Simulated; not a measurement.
# Cu2F4, r2SCAN: a self-consistent calculation at fixed positions

Program: an electronic-structure code (development build), plane waves with its own PAW datasets. The cell is strained, with displaced atoms. It was generated, and needn't be a real material.

## Input

Lengths are in Å, energies in eV and positions fractional. Keys for the starting density, mixing and convergence are left out.

```yaml
crystal:
  lattice:
    - [3.44637, -0.015095, -0.014185]
    - [-0.020843, 4.679821, 0.047717]
    - [0.541228, 0.045488, 4.735093]
  atoms:
    - { symbol: Cu, position: [0.988369, 0.002034, 0.002876] }
    - { symbol: Cu, position: [0.474504, 0.52673, 0.509823] }
    - { symbol: F, position: [0.945907, 0.313284, 0.278482] }
    - { symbol: F, position: [0.553752, 0.800071, 0.191531] }
    - { symbol: F, position: [0.046731, 0.720183, 0.709073] }
    - { symbol: F, position: [0.476783, 0.212228, 0.787206] }
kpoints:
  mp_grid: { grid: [5, 4, 4], shift: [0.5, 0.0, 0.0] }
magnetization:
  spin_polarized: false
scf:
  occupations: { method: fermi_dirac }
  lower_state_search: "off"
hamiltonian:
  pseudopotentials: { kind: paw }
  xc: r2scan
basis:
  ecutwfc: 500
```

## Result

- Free energy: -16499.7106 eV per cell, -2749.9518 eV per atom (its zero depends on the PAW datasets)
- Energy extrapolated to zero smearing: -16499.6432 eV per cell
- Valence electrons: 66
- k-points at the start of the run: 42
- Spin: not polarised

Electrons near each atom are the smooth valence density's integral over a sphere (radii in Å: Cu 1.40, F 0.96). The spheres may overlap, only waves up to 11 Å⁻¹ are summed, and the values aren't ionic charges.

| Atom | Electrons |
|---|---|
| Cu 1 | 18.54 |
| Cu 2 | 18.48 |
| F 3 | 6.68 |
| F 4 | 6.71 |
| F 5 | 6.71 |
| F 6 | 6.69 |

Long-wave Fourier components of the smooth valence density, as its integral over the cell times exp(-iG·r), in electrons:

| h k l | d, Å | Re | Im |
|---|---|---|---|
| 0 0 1 | 4.737 | 1.04 | 0.86 |
| 0 1 0 | 4.679 | 0.03 | 2.76 |
| 1 0 0 | 3.425 | -0.04 | 0.04 |
| 0 1 1 | 3.363 | 31.1 | -2.89 |
| 0 1 -1 | 3.296 | 31.5 | -2.13 |
| 1 0 1 | 2.933 | 28.8 | 2.26 |
| 1 -1 0 | 2.779 | 20.7 | 4.94 |
| 1 1 0 | 2.749 | 22.8 | 1.41 |
| 1 0 -1 | 2.642 | 16.5 | 5.18 |
| 1 1 1 | 2.488 | -18.9 | 2.54 |
| 1 -1 1 | 2.481 | 18.4 | -1.02 |
| 0 0 2 | 2.368 | 9.46 | -3.75 |
| 0 2 0 | 2.340 | 9.35 | -2.31 |
| 1 -1 -1 | 2.320 | -14.2 | -2.98 |

This state isn't known to be the ground state.
